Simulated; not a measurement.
# Pt4Ga4Sr4, a composed functional: a self-consistent calculation at fixed positions

Program: an electronic-structure code (development build), plane waves with its own PAW datasets. The cell is a known structure type with other elements put in, then strained and with its atoms displaced. It was generated, and needn't be a real material.

## Input

Lengths are in Å, energies in eV and positions fractional. Keys for the starting density, mixing and convergence are left out.

```yaml
crystal:
  lattice:
    - [7.723024, 0.017961, -0.13175]
    - [0.011065, 4.461083, -0.04267]
    - [-0.137867, -0.072484, 7.758064]
  atoms:
    - { symbol: Pt, position: [0.284629, 0.248374, 0.397606] }
    - { symbol: Pt, position: [0.229467, 0.737412, 0.886432] }
    - { symbol: Pt, position: [0.794622, 0.238712, 0.105414] }
    - { symbol: Pt, position: [0.695099, 0.762107, 0.613319] }
    - { symbol: Ga, position: [0.179709, 0.257815, 0.066125] }
    - { symbol: Ga, position: [0.348414, 0.764776, 0.582561] }
    - { symbol: Ga, position: [0.661091, 0.275288, 0.431419] }
    - { symbol: Ga, position: [0.819349, 0.753399, 0.920445] }
    - { symbol: Sr, position: [0.02887, 0.267358, 0.688225] }
    - { symbol: Sr, position: [0.457844, 0.751875, 0.186785] }
    - { symbol: Sr, position: [0.508512, 0.242718, 0.817396] }
    - { symbol: Sr, position: [0.97612, 0.764797, 0.32152] }
kpoints:
  mp_grid: { grid: [3, 4, 3], shift: [0.5, 0.0, 0.5] }
magnetization:
  spin_polarized: false
scf:
  occupations: { method: methfessel_paxton, width: 0.0543 }
  lower_state_search: "off"
hamiltonian:
  pseudopotentials: { kind: paw }
  xc: { exchange: rpbe, correlation: lyp }
basis:
  ecutwfc: 420
```

## Result

- Free energy: -79455.3224 eV per cell, -6621.2769 eV per atom (its zero depends on the PAW datasets)
- Energy extrapolated to zero smearing: -79455.3226 eV per cell
- Valence electrons: 164
- k-points at the start of the run: 19
- Spin: not polarised

Electrons near each atom are the smooth valence density's integral over a sphere (radii in Å: Pt 1.40, Ga 1.40, Sr 1.40). The spheres may overlap, only waves up to 11 Å⁻¹ are summed, and the values aren't ionic charges.

| Atom | Electrons |
|---|---|
| Pt 1 | 17.03 |
| Pt 2 | 17.11 |
| Pt 3 | 16.97 |
| Pt 4 | 17.07 |
| Ga 5 | 12.06 |
| Ga 6 | 12.13 |
| Ga 7 | 12.01 |
| Ga 8 | 12.06 |
| Sr 9 | 8.13 |
| Sr 10 | 8.17 |
| Sr 11 | 8.19 |
| Sr 12 | 8.09 |

Long-wave Fourier components of the smooth valence density, as its integral over the cell times exp(-iG·r), in electrons:

| h k l | d, Å | Re | Im |
|---|---|---|---|
| 0 0 1 | 7.753 | -0.12 | 3.55 |
| 1 0 0 | 7.719 | -5.58 | -2.74 |
| 1 0 -1 | 5.568 | 19.3 | 2.72 |
| 1 0 1 | 5.378 | 19.7 | -3.61 |
| 0 1 0 | 4.460 | 0.40 | 0.02 |
| 0 1 -1 | 3.898 | 29.5 | -0.20 |
| 0 0 2 | 3.877 | 18.8 | 0.60 |
| 1 1 0 | 3.869 | -1.78 | -2.49 |
| 2 0 0 | 3.860 | -44.9 | 3.26 |
| 1 -1 0 | 3.855 | 0.80 | 5.42 |
| 0 1 1 | 3.835 | -30.1 | -0.53 |
| 1 0 -2 | 3.514 | -18.6 | -0.69 |
| 1 1 -1 | 3.510 | 6.60 | 5.76 |
| 2 0 -1 | 3.504 | -11.5 | 5.69 |

This state isn't known to be the ground state.
